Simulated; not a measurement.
# Th2TeN2, r2SCAN: a self-consistent calculation at fixed positions

Program: an electronic-structure code (development build), plane waves with its own PAW datasets. The cell is strained, with displaced atoms. It was generated, and needn't be a real material.

## Input

Lengths are in Å, energies in eV and positions fractional. Keys for the starting density, mixing and convergence are left out.

```yaml
crystal:
  lattice:
    - [-0.004671, 4.021944, 0.00111]
    - [4.020946, -0.004671, 0.001065]
    - [2.006444, 2.006872, -6.396382]
  atoms:
    - { symbol: Th, position: [0.307697, 0.301926, 0.300281] }
    - { symbol: Th, position: [0.647437, 0.652928, 0.69038] }
    - { symbol: Te, position: [0.011707, 0.952984, 0.011824] }
    - { symbol: "N", position: [0.287176, 0.755147, 0.472789] }
    - { symbol: "N", position: [0.742741, 0.238156, 0.489495] }
kpoints:
  mp_grid: { grid: [5, 5, 3], shift: [0.0, 0.0, 0.0] }
magnetization:
  spin_polarized: false
scf:
  occupations: { method: fermi_dirac, width: 0.0557 }
  lower_state_search: "off"
hamiltonian:
  pseudopotentials: { kind: paw }
  xc: r2scan
basis:
  ecutwfc: 500
```

## Result

- Free energy: -34262.9972 eV per cell, -6852.5994 eV per atom (its zero depends on the PAW datasets)
- Energy extrapolated to zero smearing: -34262.9972 eV per cell
- Valence electrons: 50
- k-points at the start of the run: 38
- Spin: not polarised

Electrons near each atom are the smooth valence density's integral over a sphere (radii in Å: Th 1.40, Te 1.40, N 1.02). The spheres may overlap, only waves up to 11 Å⁻¹ are summed, and the values aren't ionic charges.

| Atom | Electrons |
|---|---|
| Th 1 | 8.80 |
| Th 2 | 8.61 |
| Te 3 | 14.31 |
| N 4 | 5.03 |
| N 5 | 5.01 |

Long-wave Fourier components of the smooth valence density, as its integral over the cell times exp(-iG·r), in electrons:

| h k l | d, Å | Re | Im |
|---|---|---|---|
| 0 0 1 | 6.397 | -1.63 | -2.40 |
| 1 0 0 | 3.837 | 4.76 | -1.59 |
| 0 1 0 | 3.837 | 6.28 | 2.56 |
| 1 0 1 | 3.836 | 4.49 | -2.94 |
| 0 1 1 | 3.835 | 3.32 | 1.21 |
| 0 0 2 | 3.199 | 10.4 | -0.12 |
| 1 0 -1 | 2.927 | 17.8 | 0.51 |
| 0 1 -1 | 2.926 | 15.1 | 4.21 |
| 1 0 2 | 2.925 | 15.5 | -0.67 |
| 0 1 2 | 2.925 | 15.4 | 2.66 |
| 1 -1 0 | 2.847 | 8.53 | -2.45 |
| 1 1 1 | 2.840 | 8.45 | 3.08 |
| 1 -1 -1 | 2.601 | 12.1 | -3.74 |
| 1 -1 1 | 2.601 | 11.5 | -3.57 |

This state isn't known to be the ground state.
